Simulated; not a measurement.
# SbTe4Na3, a composed functional: a self-consistent calculation at fixed positions

Program: an electronic-structure code (development build), plane waves with its own PAW datasets. The cell is a known structure type with other elements put in, then strained and with its atoms displaced. It was generated, and needn't be a real material.

## Input

Lengths are in Å, energies in eV and positions fractional. Keys for the starting density, mixing and convergence are left out.

```yaml
crystal:
  lattice:
    - [-3.940219, 3.930915, 3.92546]
    - [3.946547, -3.94434, 3.945214]
    - [3.933138, 3.937259, -3.938885]
  atoms:
    - { symbol: Sb, position: [0.024394, 0.987242, 0.019692] }
    - { symbol: Te, position: [0.403549, 0.404058, 0.389251] }
    - { symbol: Te, position: [0.621456, 0.997018, 0.008011] }
    - { symbol: Te, position: [0.045998, 0.010536, 0.576273] }
    - { symbol: Te, position: [0.007506, 0.600942, 0.005535] }
    - { symbol: Na, position: [0.977488, 0.513313, 0.524278] }
    - { symbol: Na, position: [0.479483, 0.9964, 0.512822] }
    - { symbol: Na, position: [0.510753, 0.469783, 0.004643] }
kpoints:
  mp_grid: { grid: [3, 3, 3], shift: [0.0, 0.5, 0.5] }
magnetization:
  spin_polarized: false
scf:
  occupations: { method: cold, width: 0.0166 }
  lower_state_search: "off"
hamiltonian:
  pseudopotentials: { kind: paw }
  xc: { exchange: r2scan, correlation: pbe }
basis:
  ecutwfc: 500
```

## Result

- Free energy: -38946.8558 eV per cell, -4868.3570 eV per atom (its zero depends on the PAW datasets)
- Energy extrapolated to zero smearing: -38946.8558 eV per cell
- Valence electrons: 106
- k-points at the start of the run: 14
- Spin: not polarised

Electrons near each atom are the smooth valence density's integral over a sphere (radii in Å: Sb 1.40, Te 1.40, Na 1.40). The spheres may overlap, only waves up to 11 Å⁻¹ are summed, and the values aren't ionic charges.

| Atom | Electrons |
|---|---|
| Sb 1 | 13.09 |
| Te 2 | 14.16 |
| Te 3 | 14.12 |
| Te 4 | 14.07 |
| Te 5 | 14.21 |
| Na 6 | 8.19 |
| Na 7 | 8.19 |
| Na 8 | 8.21 |

Long-wave Fourier components of the smooth valence density, as its integral over the cell times exp(-iG·r), in electrons:

| h k l | d, Å | Re | Im |
|---|---|---|---|
| 0 1 -1 | 5.574 | 7.72 | 2.34 |
| 0 1 0 | 5.573 | 9.51 | 0.03 |
| 1 -1 0 | 5.573 | 9.92 | -8.41 |
| 1 0 -1 | 5.564 | 7.92 | 4.17 |
| 0 0 1 | 5.563 | 9.02 | -3.43 |
| 1 0 0 | 5.555 | 9.82 | -4.09 |
| 1 -1 -1 | 3.940 | -6.33 | 6.68 |
| 1 1 -1 | 3.935 | -7.48 | 12.1 |
| 1 -1 1 | 3.934 | -3.60 | -2.49 |
| 1 -2 0 | 3.221 | 0.44 | 22.4 |
| 0 2 -1 | 3.220 | -3.29 | -12.5 |
| 1 -2 1 | 3.220 | 1.53 | 22.0 |
| 1 1 -2 | 3.215 | 5.02 | 14.0 |
| 0 1 -2 | 3.214 | 2.98 | 22.5 |

This state isn't known to be the ground state.
